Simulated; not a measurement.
# OH2, PBE: a self-consistent calculation at fixed positions

Program: an electronic-structure code (development build), plane waves with its own PAW datasets. The system is an isolated atom, molecule or cluster in a periodic box.

## Input

Lengths are in Å, energies in eV and positions fractional. Keys for the starting density, mixing and convergence are left out.

```yaml
crystal:
  lattice:
    - [10.811043, 0.0, 0.0]
    - [0.0, 10.433306, 0.0]
    - [0.0, 0.0, 10.647814]
  atoms:
    - { symbol: O, position: [0.502598292, 0.465202756, 0.465774154] }
    - { symbol: H, position: [0.448948634, 0.534797244, 0.455830922] }
    - { symbol: H, position: [0.551051366, 0.482372842, 0.544169078] }
kpoints:
  mp_grid: { grid: [1, 1, 1], shift: [0.0, 0.0, 0.0] }
magnetization:
  spin_polarized: false
scf:
  occupations: { method: gaussian, width: 0.0177 }
  lower_state_search: "off"
hamiltonian:
  pseudopotentials: { kind: paw }
  xc: pbe
basis:
  ecutwfc: 420
```

## Result

- Free energy: -599.1654 eV per cell, -199.7218 eV per atom (its zero depends on the PAW datasets)
- Energy extrapolated to zero smearing: -599.1654 eV per cell
- Valence electrons: 8
- k-points at the start of the run: 1
- Spin: not polarised

Electrons near each atom are the smooth valence density's integral over a sphere (radii in Å: O 0.95, H 0.66). The spheres may overlap, only waves up to 11 Å⁻¹ are summed, and the values aren't ionic charges.

| Atom | Electrons |
|---|---|
| O 1 | 5.95 |
| H 2 | 1.14 |
| H 3 | 0.97 |

Long-wave Fourier components of the smooth valence density, as its integral over the cell times exp(-iG·r), in electrons:

| h k l | d, Å | Re | Im |
|---|---|---|---|
| 1 0 0 | 10.811 | -7.69 | 0.11 |
| 0 0 1 | 10.648 | -7.55 | -1.37 |
| 0 1 0 | 10.433 | -7.57 | -1.32 |
| 1 0 1 | 7.586 | 7.21 | 1.23 |
| 1 0 -1 | 7.586 | 7.31 | -1.42 |
| 1 1 0 | 7.508 | 7.33 | 1.18 |
| 1 -1 0 | 7.508 | 7.21 | -1.39 |
| 0 1 1 | 7.452 | 6.91 | 2.54 |
| 0 1 -1 | 7.452 | 7.38 | -0.04 |
| 1 1 1 | 6.136 | -6.66 | -2.38 |
| 1 1 -1 | 6.136 | -7.21 | 0.14 |
| 1 -1 1 | 6.136 | -7.00 | 0.07 |
| 1 -1 -1 | 6.136 | -6.64 | 2.55 |
| 2 0 0 | 5.405 | 6.86 | -0.19 |

This state isn't known to be the ground state.
